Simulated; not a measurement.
# Se8Li9S2Gd, a composed functional: a self-consistent calculation at fixed positions

Program: an electronic-structure code (development build), plane waves with its own PAW datasets. The cell is a stack of two films. It was generated, and needn't be a real material.

## Input

Lengths are in Å, energies in eV and positions fractional. Keys for the starting density, mixing and convergence are left out.

```yaml
crystal:
  lattice:
    - [3.647413, 0.00591, 0.004549]
    - [-1.818588, 3.119941, -0.010609]
    - [0.037675, -0.079714, 30.041186]
  atoms:
    - { symbol: Se, position: [0.401881, 0.443879, 0.070261], spin: 0.56 }
    - { symbol: Se, position: [0.043609, 0.767778, 0.164076], spin: 0.56 }
    - { symbol: Se, position: [0.715263, 0.120309, 0.256643], spin: 0.56 }
    - { symbol: Se, position: [0.390357, 0.440613, 0.349158], spin: 0.56 }
    - { symbol: Se, position: [0.038777, 0.781312, 0.445165], spin: 0.56 }
    - { symbol: Se, position: [0.729102, 0.128331, 0.536184], spin: 0.56 }
    - { symbol: Se, position: [0.379781, 0.442612, 0.630456], spin: 0.56 }
    - { symbol: Se, position: [0.060355, 0.77934, 0.724037], spin: 0.56 }
    - { symbol: Li, position: [0.038759, 0.766198, 0.024395], spin: 0.56 }
    - { symbol: Li, position: [0.714453, 0.109726, 0.117894], spin: 0.56 }
    - { symbol: Li, position: [0.369403, 0.437673, 0.209548], spin: 0.56 }
    - { symbol: Li, position: [0.035903, 0.784452, 0.305012], spin: 0.56 }
    - { symbol: Li, position: [0.735449, 0.122113, 0.3966], spin: 0.56 }
    - { symbol: Li, position: [0.384243, 0.44091, 0.489956], spin: 0.56 }
    - { symbol: Li, position: [0.060318, 0.789475, 0.584769], spin: 0.56 }
    - { symbol: Li, position: [0.732456, 0.103622, 0.674444], spin: 0.56 }
    - { symbol: S, position: [0.623761, 0.981735, 0.881346], spin: 0.56 }
    - { symbol: S, position: [0.303926, 0.289438, 0.785823], spin: 0.56 }
    - { symbol: Gd, position: [0.972607, 0.651313, 0.829184], spin: 0.56 }
    - { symbol: Li, position: [0.326515, 0.330394, 0.951867], spin: 0.56 }
kpoints:
  mp_grid: { grid: [6, 6, 1], shift: [0.5, 0.5, 0.5] }
magnetization:
  spin_polarized: true
scf:
  occupations: { method: fermi_dirac }
  lower_state_search: "off"
hamiltonian:
  pseudopotentials: { kind: paw }
  xc: { exchange: rpw86, correlation: lda }
basis:
  ecutwfc: 420
```

## Result

- Free energy: -57552.4291 eV per cell, -2877.6215 eV per atom (its zero depends on the PAW datasets)
- Valence electrons: 185
- Spin: collinear
- Total spin moment of the cell: about 6.8 μB

Electrons near each atom are the smooth valence density's integral over a sphere (radii in Å: Se 1.40, Li 1.40, S 1.32, Gd 1.40). The spheres may overlap, only waves up to 11 Å⁻¹ are summed, and the values aren't ionic charges. The spin moments are the program's own, from other spheres that don't overlap.

| Atom | Electrons | Spin moment, μB |
|---|---|---|
| Se 1 | 15.05 | 0.00 |
| Se 2 | 15.02 | 0.00 |
| Se 3 | 14.97 | 0.00 |
| Se 4 | 15.02 | 0.00 |
| Se 5 | 15.00 | 0.00 |
| Se 6 | 14.99 | 0.00 |
| Se 7 | 15.05 | -0.01 |
| Se 8 | 14.94 | -0.03 |
| Li 9 | 2.80 | 0.00 |
| Li 10 | 3.09 | 0.00 |
| Li 11 | 3.12 | 0.00 |
| Li 12 | 3.14 | 0.00 |
| Li 13 | 3.06 | 0.00 |
| Li 14 | 3.16 | 0.00 |
| Li 15 | 3.09 | 0.00 |
| Li 16 | 3.13 | 0.00 |
| S 17 | 5.55 | -0.01 |
| S 18 | 5.75 | -0.01 |
| Gd 19 | 16.19 | 6.71 |
| Li 20 | 2.33 | 0.00 |

Long-wave Fourier components of the smooth valence density, as its integral over the cell times exp(-iG·r), in electrons:

| h k l | d, Å | Re | Im |
|---|---|---|---|
| 0 0 1 | 30.041 | -18.7 | -3.31 |
| 0 0 2 | 15.020 | -18.1 | -7.90 |
| 0 0 3 | 10.014 | -15.4 | -12.2 |
| 0 0 4 | 7.510 | -7.57 | -15.5 |
| 0 0 5 | 6.008 | -2.02 | -13.8 |
| 0 0 6 | 5.007 | 4.71 | -5.79 |
| 0 0 7 | 4.292 | -0.80 | -0.37 |
| 0 0 8 | 3.755 | -7.77 | 7.59 |
| 0 0 9 | 3.338 | -21.7 | 3.76 |
| 1 0 0 | 3.154 | 10.8 | -8.21 |
| 1 -1 0 | 3.145 | 6.06 | -17.7 |
| 1 0 -1 | 3.137 | -4.67 | -17.1 |
| 1 0 1 | 3.137 | 5.96 | 5.84 |
| 1 -1 1 | 3.130 | 14.1 | -8.28 |

This state isn't known to be the ground state.
